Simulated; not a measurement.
# Ho2O8V2, r2SCAN: a self-consistent calculation at fixed positions

Program: an electronic-structure code (development build), plane waves with its own PAW datasets. The cell is strained, with displaced atoms. It was generated, and needn't be a real material.

## Input

Lengths are in Å, energies in eV and positions fractional. Keys for the starting density, mixing and convergence are left out.

```yaml
crystal:
  lattice:
    - [-3.5271882, 3.64359555, 3.13075318]
    - [3.50565751, -3.64167997, 3.10426827]
    - [3.65288236, 3.76737413, -3.12858933]
  atoms:
    - { symbol: Ho, position: [0.00207555, 0.00846011, 0.99732642] }
    - { symbol: Ho, position: [0.741529, 0.24183574, 0.50159555] }
    - { symbol: O, position: [0.5365344, 0.34033512, 0.19267208] }
    - { symbol: O, position: [0.11767873, 0.4168624, 0.31848169] }
    - { symbol: O, position: [0.15664329, 0.3460086, 0.79554355] }
    - { symbol: O, position: [0.0996306, 0.78494264, 0.67827225] }
    - { symbol: O, position: [0.21708722, 0.90066775, 0.31722807] }
    - { symbol: O, position: [0.65567202, 0.46157643, 0.81163568] }
    - { symbol: O, position: [0.57661922, 0.90382029, 0.69495122] }
    - { symbol: O, position: [0.63723747, 0.82749493, 0.18570685] }
    - { symbol: V, position: [0.49488356, 0.49225954, 0.98975272] }
    - { symbol: V, position: [0.2338529, 0.74622892, 0.49062263] }
kpoints:
  mp_grid: { grid: [4, 4, 4], shift: [0.0, 0.0, 0.0] }
magnetization:
  spin_polarized: false
scf:
  occupations: { method: fermi_dirac }
  lower_state_search: standard
hamiltonian:
  pseudopotentials: { kind: paw }
  xc: r2scan
basis:
  ecutwfc: 500
```

## Result

- Free energy: -33052.9296 eV per cell, -2754.4108 eV per atom (its zero depends on the PAW datasets)
- Energy extrapolated to zero smearing: -33052.5606 eV per cell
- Valence electrons: 116
- k-points at the start of the run: 36
- Spin: not polarised

Electrons near each atom are the smooth valence density's integral over a sphere (radii in Å: Ho 1.40, O 0.95, V 1.40). The spheres may overlap, only waves up to 11 Å⁻¹ are summed, and the values aren't ionic charges.

| Atom | Electrons |
|---|---|
| Ho 1 | 18.67 |
| Ho 2 | 18.72 |
| O 3 | 5.70 |
| O 4 | 5.85 |
| O 5 | 5.76 |
| O 6 | 5.90 |
| O 7 | 5.85 |
| O 8 | 5.82 |
| O 9 | 5.73 |
| O 10 | 5.80 |
| V 11 | 15.27 |
| V 12 | 16.24 |

Long-wave Fourier components of the smooth valence density, as the integral over the cell of the density times exp(-iG·r), in electrons:

| h k l | d, Å | Re | Im |
|---|---|---|---|
| 0 0 1 | 5.238 | -1.13 | 0.81 |
| 1 -1 0 | 5.060 | -0.88 | -0.42 |
| 1 0 0 | 4.772 | 2.46 | 1.63 |
| 0 1 -1 | 4.768 | 1.94 | 2.29 |
| 1 0 -1 | 4.717 | 3.73 | -2.94 |
| 0 1 0 | 4.685 | 3.70 | -4.54 |
| 1 -1 1 | 3.704 | 54.0 | 1.89 |
| 1 -1 -1 | 3.578 | 53.5 | 0.66 |
| 1 1 -1 | 3.118 | -0.76 | -3.39 |
| 0 1 -2 | 2.945 | 1.33 | 0.96 |
| 1 0 1 | 2.939 | -2.48 | 2.02 |
| 1 0 -2 | 2.900 | -0.20 | 0.16 |
| 0 1 1 | 2.886 | 0.12 | -1.81 |
| 2 -1 0 | 2.882 | 0.52 | 0.64 |

This state isn't known to be the ground state. Spin polarisation was switched off, and a magnetic state may lie much lower.
